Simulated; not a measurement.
# Ag4Br4, a composed functional: a self-consistent calculation at fixed positions

Program: an electronic-structure code (development build), plane waves with its own PAW datasets. The cell is strained, with displaced atoms. It was generated, and needn't be a real material.

## Input

Lengths are in Å, energies in eV and positions fractional. Keys for the starting density, mixing and convergence are left out.

```yaml
crystal:
  lattice:
    - [-2.836402, 2.786844, 5.753385]
    - [2.817962, -2.913278, 5.807382]
    - [2.858535, 2.881414, -0.036218]
  atoms:
    - { symbol: Ag, position: [0.999373, 0.998054, 0.998923] }
    - { symbol: Ag, position: [0.011116, 0.499049, 0.504613] }
    - { symbol: Ag, position: [0.498337, 0.007172, 0.497679] }
    - { symbol: Ag, position: [0.499717, 0.500499, 0.972814] }
    - { symbol: Br, position: [0.247719, 0.2491, 0.993012] }
    - { symbol: Br, position: [0.243727, 0.753324, 0.481319] }
    - { symbol: Br, position: [0.754858, 0.257462, 0.504907] }
    - { symbol: Br, position: [0.740814, 0.758874, 0.00044] }
kpoints:
  mp_grid: { grid: [3, 3, 5], shift: [0.5, 0.5, 0.0] }
magnetization:
  spin_polarized: false
scf:
  occupations: { method: fermi_dirac }
  lower_state_search: "off"
hamiltonian:
  pseudopotentials: { kind: paw }
  xc: { exchange: { rpw86: 0.45, pbe: 0.55 }, correlation: lyp }
basis:
  ecutwfc: 420
```

## Result

- Free energy: -41630.1813 eV per cell, -5203.7727 eV per atom (its zero depends on the PAW datasets)
- Energy extrapolated to zero smearing: -41630.1810 eV per cell
- Valence electrons: 104
- k-points at the start of the run: 23
- Spin: not polarised

Electrons near each atom are the smooth valence density's integral over a sphere (radii in Å: Ag 1.40, Br 1.40). The spheres may overlap, only waves up to 11 Å⁻¹ are summed, and the values aren't ionic charges.

| Atom | Electrons |
|---|---|
| Ag 1 | 17.91 |
| Ag 2 | 17.91 |
| Ag 3 | 17.91 |
| Ag 4 | 17.90 |
| Br 5 | 6.12 |
| Br 6 | 6.11 |
| Br 7 | 6.11 |
| Br 8 | 6.10 |

Long-wave Fourier components of the smooth valence density, as its integral over the cell times exp(-iG·r), in electrons:

| h k l | d, Å | Re | Im |
|---|---|---|---|
| 0 1 0 | 6.635 | 0.19 | -0.61 |
| 1 0 0 | 6.553 | 0.11 | -1.34 |
| 1 1 0 | 5.779 | 0.02 | 1.45 |
| 0 0 1 | 4.058 | -0.18 | 2.67 |
| 1 -1 0 | 4.014 | 0.05 | 0.45 |
| 1 2 0 | 3.492 | -0.71 | 0.79 |
| 0 1 -1 | 3.488 | -0.16 | 3.83 |
| 1 0 -1 | 3.456 | 0.17 | 2.78 |
| 2 1 0 | 3.456 | 0.80 | 1.77 |
| 1 0 1 | 3.445 | -0.49 | -0.55 |
| 0 1 1 | 3.437 | 1.20 | -1.93 |
| 1 1 -1 | 3.349 | 40.4 | -2.78 |
| 0 2 0 | 3.317 | 40.5 | -0.01 |
| 1 1 1 | 3.294 | 40.3 | 0.76 |

This state isn't known to be the ground state.
